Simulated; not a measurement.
# FeC2N2S2As2Ge2, r2SCAN +U: a self-consistent calculation at fixed positions

Program: an electronic-structure code (development build), plane waves with its own PAW datasets. The cell is a stack of two films. It was generated, and needn't be a real material.

## Input

Lengths are in Å, energies in eV and positions fractional. Keys for the starting density, mixing and convergence are left out.

```yaml
crystal:
  lattice:
    - [3.894303, 0.014825, -0.011698]
    - [-0.929932, 5.295057, -0.009086]
    - [-0.031549, -0.02336, 10.485739]
  atoms:
    - { symbol: Fe, position: [0.5861, 0.468023, 0.284407] }
    - { symbol: C, position: [0.302177, 0.921914, 0.158717] }
    - { symbol: C, position: [0.862842, 0.00369, 0.398597] }
    - { symbol: "N", position: [0.394137, 0.134355, 0.183098] }
    - { symbol: "N", position: [0.716149, 0.787013, 0.379456] }
    - { symbol: S, position: [0.164717, 0.612513, 0.127888] }
    - { symbol: S, position: [0.992796, 0.317982, 0.445495] }
    - { symbol: As, position: [0.871892, 0.615034, 0.682298] }
    - { symbol: As, position: [0.332977, 0.149567, 0.870825] }
    - { symbol: Ge, position: [0.776377, 0.148338, 0.708756] }
    - { symbol: Ge, position: [0.216199, 0.629641, 0.897589] }
kpoints:
  mp_grid: { grid: [5, 4, 2], shift: [0.0, 0.0, 0.5] }
magnetization:
  spin_polarized: true
scf:
  occupations: { method: fermi_dirac }
hamiltonian:
  pseudopotentials: { kind: paw }
  xc: r2scan
  hubbard:
    projectors: all-electron-ortho-atomic
    sites: [{ species: Fe, l: d, u_eff: 4.2 }]
basis:
  ecutwfc: 500
```

## Result

- Free energy: -25899.6539 eV per cell, -2354.5140 eV per atom (its zero depends on the PAW datasets)
- Energy extrapolated to zero smearing: -25899.5998 eV per cell
- Valence electrons: 104
- k-points at the start of the run: 20
- Spin: collinear
- Total spin moment of the cell: about 3.8 μB

Electrons near each atom are the smooth valence density's integral over a sphere (radii in Å: Fe 1.40, C 1.06, N 1.02, S 1.32, As 1.40, Ge 1.40). The spheres may overlap, only waves up to 11 Å⁻¹ are summed, and the values aren't ionic charges. The spin moments are the program's own, from other spheres that don't overlap.

| Atom | Electrons | Spin moment, μB |
|---|---|---|
| Fe 1 | 15.22 | 3.28 |
| C 2 | 4.79 | 0.00 |
| C 3 | 4.49 | 0.01 |
| N 4 | 5.37 | 0.00 |
| N 5 | 5.28 | 0.00 |
| S 6 | 5.69 | 0.02 |
| S 7 | 5.50 | 0.02 |
| As 8 | 13.87 | -0.01 |
| As 9 | 13.97 | -0.01 |
| Ge 10 | 12.81 | 0.00 |
| Ge 11 | 12.71 | -0.01 |

Eigenvalues of the Hubbard occupation matrices (spin up; spin down):

- Fe 1 3d: 0.98 0.99 0.99 0.99 1.00; 0.03 0.05 0.08 0.15 0.99

Long-wave Fourier components of the smooth valence density, as its integral over the cell times exp(-iG·r), in electrons:

| h k l | d, Å | Re | Im |
|---|---|---|---|
| 0 0 1 | 10.486 | 4.02 | 10.6 |
| 0 1 0 | 5.298 | -12.1 | -4.36 |
| 0 0 2 | 5.243 | -28.7 | 14.3 |
| 0 1 -1 | 4.737 | -0.43 | -5.80 |
| 0 1 1 | 4.721 | 5.42 | 8.72 |
| 1 0 0 | 3.838 | -2.30 | 2.94 |
| 0 1 -2 | 3.735 | 2.27 | 7.67 |
| 0 1 2 | 3.719 | 9.64 | 5.31 |
| 1 0 -1 | 3.612 | -7.38 | -48.0 |
| 1 0 1 | 3.596 | -8.31 | -14.0 |
| 0 0 3 | 3.495 | 6.37 | 6.70 |
| 1 -1 0 | 3.393 | -4.53 | -14.2 |
| 1 -1 -1 | 3.231 | -6.71 | 11.7 |
| 1 -1 1 | 3.225 | -11.2 | -21.6 |

This state isn't known to be the ground state.
